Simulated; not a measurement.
# Te4Ag2Sb2, a composed functional: a self-consistent calculation at fixed positions

Program: an electronic-structure code (development build), plane waves with its own PAW datasets. The cell is strained, with displaced atoms. It was generated, and needn't be a real material.

## Input

Lengths are in Å, energies in eV and positions fractional. Keys for the starting density, mixing and convergence are left out.

```yaml
crystal:
  lattice:
    - [6.288156, 3.69763, -0.017075]
    - [-2.086267, 3.680682, 0.022879]
    - [2.063429, 1.25685, 6.994402]
  atoms:
    - { symbol: Te, position: [0.257335, 0.504111, 0.747787] }
    - { symbol: Te, position: [0.752822, 0.987653, 0.754382] }
    - { symbol: Te, position: [0.253614, 0.992827, 0.249167] }
    - { symbol: Te, position: [0.751903, 0.496652, 0.251608] }
    - { symbol: Ag, position: [0.002434, 0.504729, 0.498434] }
    - { symbol: Ag, position: [0.498322, 0.991338, 0.492351] }
    - { symbol: Sb, position: [0.991737, 0.008318, 0.006717] }
    - { symbol: Sb, position: [0.501104, 0.509693, 0.997402] }
kpoints:
  mp_grid: { grid: [3, 4, 3], shift: [0.0, 0.5, 0.5] }
magnetization:
  spin_polarized: false
scf:
  occupations: { method: gaussian, width: 0.0273 }
  lower_state_search: "off"
hamiltonian:
  pseudopotentials: { kind: paw }
  xc: { exchange: rpw86, correlation: pbe }
basis:
  ecutwfc: 420
```

## Result

- Free energy: -56468.8366 eV per cell, -7058.6046 eV per atom (its zero depends on the PAW datasets)
- Energy extrapolated to zero smearing: -56468.8366 eV per cell
- Valence electrons: 132
- k-points at the start of the run: 18
- Spin: not polarised

Electrons near each atom are the smooth valence density's integral over a sphere (radii in Å: Te 1.40, Ag 1.40, Sb 1.40). The spheres may overlap, only waves up to 11 Å⁻¹ are summed, and the values aren't ionic charges.

| Atom | Electrons |
|---|---|
| Te 1 | 14.11 |
| Te 2 | 14.13 |
| Te 3 | 14.13 |
| Te 4 | 14.14 |
| Ag 5 | 17.97 |
| Ag 6 | 17.99 |
| Sb 7 | 13.02 |
| Sb 8 | 13.03 |

Long-wave Fourier components of the smooth valence density, as the integral over the cell of the density times exp(-iG·r), in electrons:

| h k l | d, Å | Re | Im |
|---|---|---|---|
| 0 0 1 | 7.000 | -8.27 | -1.35 |
| 1 0 0 | 6.900 | -0.57 | 0.32 |
| 1 0 1 | 5.977 | -0.02 | 1.20 |
| 1 0 -1 | 4.271 | -0.04 | 1.63 |
| 0 1 0 | 4.230 | -0.05 | 2.89 |
| 0 1 1 | 3.638 | -0.21 | -2.25 |
| 1 0 2 | 3.632 | -0.73 | -1.99 |
| 1 1 0 | 3.625 | -7.65 | -1.00 |
| 0 1 -1 | 3.603 | 1.49 | 0.05 |
| 2 0 1 | 3.590 | -8.84 | -0.03 |
| 1 -1 0 | 3.588 | -8.02 | 1.93 |
| 0 0 2 | 3.500 | 5.17 | 1.50 |
| 1 1 1 | 3.485 | 5.16 | 0.15 |
| 2 0 0 | 3.450 | 5.29 | 2.81 |

This state isn't known to be the ground state.
